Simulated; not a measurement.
# Te4Th2I4, r2SCAN: a self-consistent calculation at fixed positions

Program: an electronic-structure code (development build), plane waves with its own PAW datasets. The cell is strained, with displaced atoms. It was generated, and needn't be a real material.

## Input

Lengths are in Å, energies in eV and positions fractional. Keys for the starting density, mixing and convergence are left out.

```yaml
crystal:
  lattice:
    - [7.614057, 0.186764, -0.098992]
    - [3.631849, -7.208566, 0.008479]
    - [2.886095, 0.126744, -7.12575]
  atoms:
    - { symbol: Te, position: [0.173442, 0.994874, 0.655026] }
    - { symbol: Te, position: [0.876104, 0.976734, 0.337535] }
    - { symbol: Th, position: [0.191894, 0.706527, 0.04131] }
    - { symbol: Th, position: [0.860882, 0.347911, 0.970741] }
    - { symbol: Te, position: [0.655373, 0.026377, 0.128148] }
    - { symbol: Te, position: [0.352718, 0.970782, 0.883645] }
    - { symbol: I, position: [0.44079, 0.576132, 0.250122] }
    - { symbol: I, position: [0.978332, 0.60436, 0.733643] }
    - { symbol: I, position: [0.578621, 0.376473, 0.739492] }
    - { symbol: I, position: [0.054675, 0.413502, 0.226938] }
kpoints:
  mp_grid: { grid: [3, 3, 3], shift: [0.5, 0.5, 0.5] }
magnetization:
  spin_polarized: false
scf:
  occupations: { method: fermi_dirac }
  lower_state_search: "off"
hamiltonian:
  pseudopotentials: { kind: paw }
  xc: r2scan
basis:
  ecutwfc: 500
```

## Result

- Free energy: -84588.5751 eV per cell, -8458.8575 eV per atom (its zero depends on the PAW datasets)
- Energy extrapolated to zero smearing: -84588.5708 eV per cell
- Valence electrons: 156
- k-points at the start of the run: 14
- Spin: not polarised

Electrons near each atom are the smooth valence density's integral over a sphere (radii in Å: Te 1.40, Th 1.40, I 1.40). The spheres may overlap, only waves up to 11 Å⁻¹ are summed, and the values aren't ionic charges.

| Atom | Electrons |
|---|---|
| Te 1 | 14.17 |
| Te 2 | 14.24 |
| Th 3 | 8.70 |
| Th 4 | 8.51 |
| Te 5 | 14.12 |
| Te 6 | 14.33 |
| I 7 | 15.29 |
| I 8 | 15.22 |
| I 9 | 15.13 |
| I 10 | 15.21 |

Long-wave Fourier components of the smooth valence density, as its integral over the cell times exp(-iG·r), in electrons:

| h k l | d, Å | Re | Im |
|---|---|---|---|
| 0 1 0 | 7.295 | -0.76 | 1.92 |
| 0 0 1 | 7.087 | 23.0 | -1.70 |
| 1 0 0 | 6.421 | 10.9 | -4.95 |
| 1 1 0 | 6.229 | 14.1 | 2.96 |
| 1 0 1 | 5.943 | 0.99 | -2.56 |
| 1 1 1 | 5.733 | 13.8 | -5.59 |
| 0 1 -1 | 5.122 | -3.65 | -3.13 |
| 0 1 1 | 5.045 | -0.01 | 0.78 |
| 1 0 -1 | 4.082 | -19.8 | 0.25 |
| 1 -1 0 | 4.072 | -19.0 | -4.94 |
| 1 1 -1 | 4.051 | -28.6 | -1.72 |
| 1 -1 1 | 3.959 | 33.1 | -3.42 |
| 1 2 0 | 3.926 | -7.03 | -0.96 |
| 2 1 1 | 3.778 | 0.90 | -8.11 |

This state isn't known to be the ground state.
